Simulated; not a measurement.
# Bi2Ho6Fe, LDA: a self-consistent calculation at fixed positions

Program: an electronic-structure code (development build), plane waves with its own PAW datasets. The cell is a known structure type with other elements put in, at an estimated volume. It was generated, and needn't be a real material.

## Input

Lengths are in Å, energies in eV and positions fractional. Keys for the starting density, mixing and convergence are left out.

```yaml
crystal:
  lattice:
    - [4.01875803, 6.96068951, 0.0]
    - [-4.01875803, 6.96068951, 0.0]
    - [0.0, 0.0, 4.07392168]
  atoms:
    - { symbol: Bi, position: [0.3333, 0.3334, 0.5] }
    - { symbol: Bi, position: [0.6667, 0.6666, 0.5] }
    - { symbol: Ho, position: [0.23761, 0.76239, 0.5] }
    - { symbol: Ho, position: [0.76239, 0.0, 0.5] }
    - { symbol: Ho, position: [0.0, 0.23761, 0.5] }
    - { symbol: Ho, position: [0.59858, 0.40142, 0.0] }
    - { symbol: Ho, position: [0.40142, 0.0, 0.0] }
    - { symbol: Ho, position: [0.0, 0.59858, 0.0] }
    - { symbol: Fe, position: [0.0, 0.0, 0.0] }
kpoints:
  mp_grid: { grid: [3, 3, 5], shift: [0.0, 0.0, 0.5] }
magnetization:
  spin_polarized: false
scf:
  occupations: { method: fermi_dirac, width: 0.0467 }
  lower_state_search: "off"
hamiltonian:
  pseudopotentials: { kind: paw }
  xc: lda
basis:
  ecutwfc: 420
```

## Result

- Free energy: -95180.6142 eV per cell, -10575.6238 eV per atom (its zero depends on the PAW datasets)
- Energy extrapolated to zero smearing: -95179.9394 eV per cell
- Valence electrons: 172
- k-points at the start of the run: 12
- Spin: not polarised

Electrons near each atom are the smooth valence density's integral over a sphere (radii in Å: Bi 1.40, Ho 1.40, Fe 1.40). The spheres may overlap, only waves up to 11 Å⁻¹ are summed, and the values aren't ionic charges.

| Atom | Electrons |
|---|---|
| Bi 1 | 13.15 |
| Bi 2 | 13.15 |
| Ho 3 | 19.10 |
| Ho 4 | 19.10 |
| Ho 5 | 19.10 |
| Ho 6 | 19.01 |
| Ho 7 | 19.02 |
| Ho 8 | 19.01 |
| Fe 9 | 15.66 |

Long-wave Fourier components of the smooth valence density, as its integral over the cell times exp(-iG·r), in electrons:

| h k l | d, Å | Re | Im |
|---|---|---|---|
| 0 1 0 | 6.961 | 11.9 | 0.00 |
| 1 1 0 | 6.961 | 11.9 | 0.00 |
| 1 0 0 | 6.961 | 11.9 | 0.00 |
| 0 0 1 | 4.074 | -7.55 | 0.00 |
| 1 -1 0 | 4.019 | -0.36 | -4.31 |
| 1 2 0 | 4.019 | -0.36 | -4.31 |
| 2 1 0 | 4.019 | -0.36 | 4.31 |
| 0 1 1 | 3.516 | -4.95 | 0.00 |
| 0 1 -1 | 3.516 | -4.95 | 0.00 |
| 1 1 1 | 3.516 | -4.95 | 0.00 |
| 1 1 -1 | 3.516 | -4.95 | 0.00 |
| 1 0 1 | 3.516 | -4.95 | 0.00 |
| 1 0 -1 | 3.516 | -4.95 | 0.00 |
| 0 2 0 | 3.480 | 13.3 | 0.00 |

This state isn't known to be the ground state.
